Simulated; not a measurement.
# In2P2Cl2, a composed functional: a self-consistent calculation at fixed positions

Program: an electronic-structure code (development build), plane waves with its own PAW datasets. The cell is a known structure type with other elements put in, then strained and with its atoms displaced. It was generated, and needn't be a real material.

## Input

Lengths are in Å, energies in eV and positions fractional. Keys for the starting density, mixing and convergence are left out.

```yaml
crystal:
  lattice:
    - [4.118279, 0.020641, -0.035959]
    - [0.020584, 4.118038, 0.027844]
    - [-0.076189, 0.059158, 8.704975]
  atoms:
    - { symbol: In, position: [0.00187, 0.499233, 0.071132] }
    - { symbol: In, position: [0.506752, 0.001362, 0.928553] }
    - { symbol: P, position: [0.99778, 0.002061, 0.940871] }
    - { symbol: P, position: [0.509852, 0.505445, 0.057025] }
    - { symbol: Cl, position: [0.002201, 0.012487, 0.301586] }
    - { symbol: Cl, position: [0.487287, 0.512439, 0.70707] }
kpoints:
  mp_grid: { grid: [3, 3, 1], shift: [0, 0, 0] }
magnetization:
  spin_polarized: false
scf:
  occupations: { method: fermi_dirac, width: 0.0405 }
hamiltonian:
  pseudopotentials: { kind: paw }
  xc:
    exchange: pbe
    correlation: pbe
    exx: { coeff: 0.257, omega: 0.305 }
basis:
  ecutwfc: 420
```

## Result

The hybrid ran on the mesh above. Its free energy and density were then corrected to a 5×5×2 mesh, by adding the change that a PBE run showed between the two meshes.

- Free energy: -14866.0119 eV per cell, -2477.6686 eV per atom (its zero depends on the PAW datasets)
- Valence electrons: 50
- k-points at the start of the run: 5
- Spin: not polarised

Electrons near each atom are the smooth valence density's integral over a sphere (radii in Å: In 1.40, P 1.39, Cl 1.28). The spheres may overlap, only waves up to 11 Å⁻¹ are summed, and the values aren't ionic charges.

| Atom | Electrons |
|---|---|
| In 1 | 12.48 |
| In 2 | 12.50 |
| P 3 | 5.68 |
| P 4 | 5.68 |
| Cl 5 | 6.14 |
| Cl 6 | 6.15 |

Long-wave Fourier components of the smooth valence density, as its integral over the cell times exp(-iG·r), in electrons:

| h k l | d, Å | Re | Im |
|---|---|---|---|
| 0 0 1 | 8.703 | 25.8 | 0.17 |
| 0 0 2 | 4.352 | 8.35 | 0.56 |
| 1 0 0 | 4.118 | 0.04 | 0.07 |
| 0 1 0 | 4.118 | 0.01 | -0.05 |
| 1 0 -1 | 3.748 | -0.35 | 14.9 |
| 0 1 1 | 3.742 | -0.88 | 0.74 |
| 0 1 -1 | 3.703 | 0.38 | -0.79 |
| 1 0 1 | 3.697 | -0.10 | -13.7 |
| 1 0 -2 | 3.018 | 0.57 | 6.11 |
| 0 1 2 | 3.012 | 0.55 | 18.0 |
| 0 1 -2 | 2.971 | -0.22 | -17.8 |
| 1 0 2 | 2.965 | -0.17 | -5.07 |
| 1 1 0 | 2.926 | -4.39 | -0.06 |
| 0 0 3 | 2.901 | 10.2 | -0.38 |

This state isn't known to be the ground state.
